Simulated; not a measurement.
# S8Ti6, PBE: a self-consistent calculation at fixed positions

Program: an electronic-structure code (development build), plane waves with its own PAW datasets. The cell is a known structure type with other elements put in, then strained and with its atoms displaced. It was generated, and needn't be a real material.

## Input

Lengths are in Å, energies in eV and positions fractional. Keys for the starting density, mixing and convergence are left out.

```yaml
crystal:
  lattice:
    - [4.832158, 8.390786, 0.013638]
    - [-4.864381, 8.40939, 0.014376]
    - [-0.000256, 0.005603, 3.356269]
  atoms:
    - { symbol: S, position: [0.338553, 0.336348, 0.276656] }
    - { symbol: S, position: [0.66116, 0.681273, 0.784718] }
    - { symbol: S, position: [0.350484, 0.942297, 0.273047] }
    - { symbol: S, position: [0.05246, 0.294926, 0.779767] }
    - { symbol: S, position: [0.712801, 0.334984, 0.215512] }
    - { symbol: S, position: [0.680044, 0.055352, 0.780574] }
    - { symbol: S, position: [0.946263, 0.716979, 0.214197] }
    - { symbol: S, position: [0.280974, 0.647536, 0.750218] }
    - { symbol: Ti, position: [0.502358, 0.600606, 0.288343] }
    - { symbol: Ti, position: [0.406854, 0.087628, 0.775775] }
    - { symbol: Ti, position: [0.884326, 0.495535, 0.29731] }
    - { symbol: Ti, position: [0.496719, 0.384654, 0.786158] }
    - { symbol: Ti, position: [0.628055, 0.884582, 0.230297] }
    - { symbol: Ti, position: [0.108453, 0.512324, 0.754411] }
kpoints:
  mp_grid: { grid: [2, 2, 5], shift: [0.0, 0.0, 0.5] }
magnetization:
  spin_polarized: false
scf:
  occupations: { method: fermi_dirac, width: 0.1223 }
  lower_state_search: "off"
hamiltonian:
  pseudopotentials: { kind: paw }
  xc: pbe
basis:
  ecutwfc: 420
```

## Result

- Free energy: -22232.0128 eV per cell, -1588.0009 eV per atom (its zero depends on the PAW datasets)
- Energy extrapolated to zero smearing: -22231.7556 eV per cell
- Valence electrons: 120
- k-points at the start of the run: 12
- Spin: not polarised

Electrons near each atom are the smooth valence density's integral over a sphere (radii in Å: S 1.32, Ti 1.40). The spheres may overlap, only waves up to 11 Å⁻¹ are summed, and the values aren't ionic charges.

| Atom | Electrons |
|---|---|
| S 1 | 5.48 |
| S 2 | 5.51 |
| S 3 | 5.39 |
| S 4 | 5.35 |
| S 5 | 5.37 |
| S 6 | 5.29 |
| S 7 | 5.36 |
| S 8 | 5.38 |
| Ti 9 | 10.97 |
| Ti 10 | 11.00 |
| Ti 11 | 10.96 |
| Ti 12 | 11.17 |
| Ti 13 | 11.12 |
| Ti 14 | 11.03 |

Long-wave Fourier components of the smooth valence density, as its integral over the cell times exp(-iG·r), in electrons:

| h k l | d, Å | Re | Im |
|---|---|---|---|
| 0 1 0 | 8.412 | -25.1 | 1.42 |
| 1 1 0 | 8.400 | -24.4 | 2.79 |
| 1 0 0 | 8.384 | -25.4 | 2.71 |
| 1 2 0 | 4.857 | -9.49 | -3.40 |
| 1 -1 0 | 4.848 | -8.01 | 0.96 |
| 2 1 0 | 4.841 | -6.08 | -1.64 |
| 0 2 0 | 4.206 | 18.8 | 1.21 |
| 2 2 0 | 4.200 | 13.7 | 2.35 |
| 2 0 0 | 4.192 | 16.2 | -0.03 |
| 0 0 1 | 3.356 | 2.33 | 0.36 |
| 1 3 0 | 3.180 | -16.5 | -1.65 |
| 2 3 0 | 3.179 | 11.5 | 1.41 |
| 1 -2 0 | 3.176 | 6.62 | -1.01 |
| 2 -1 0 | 3.172 | -18.6 | 2.31 |

This state isn't known to be the ground state.
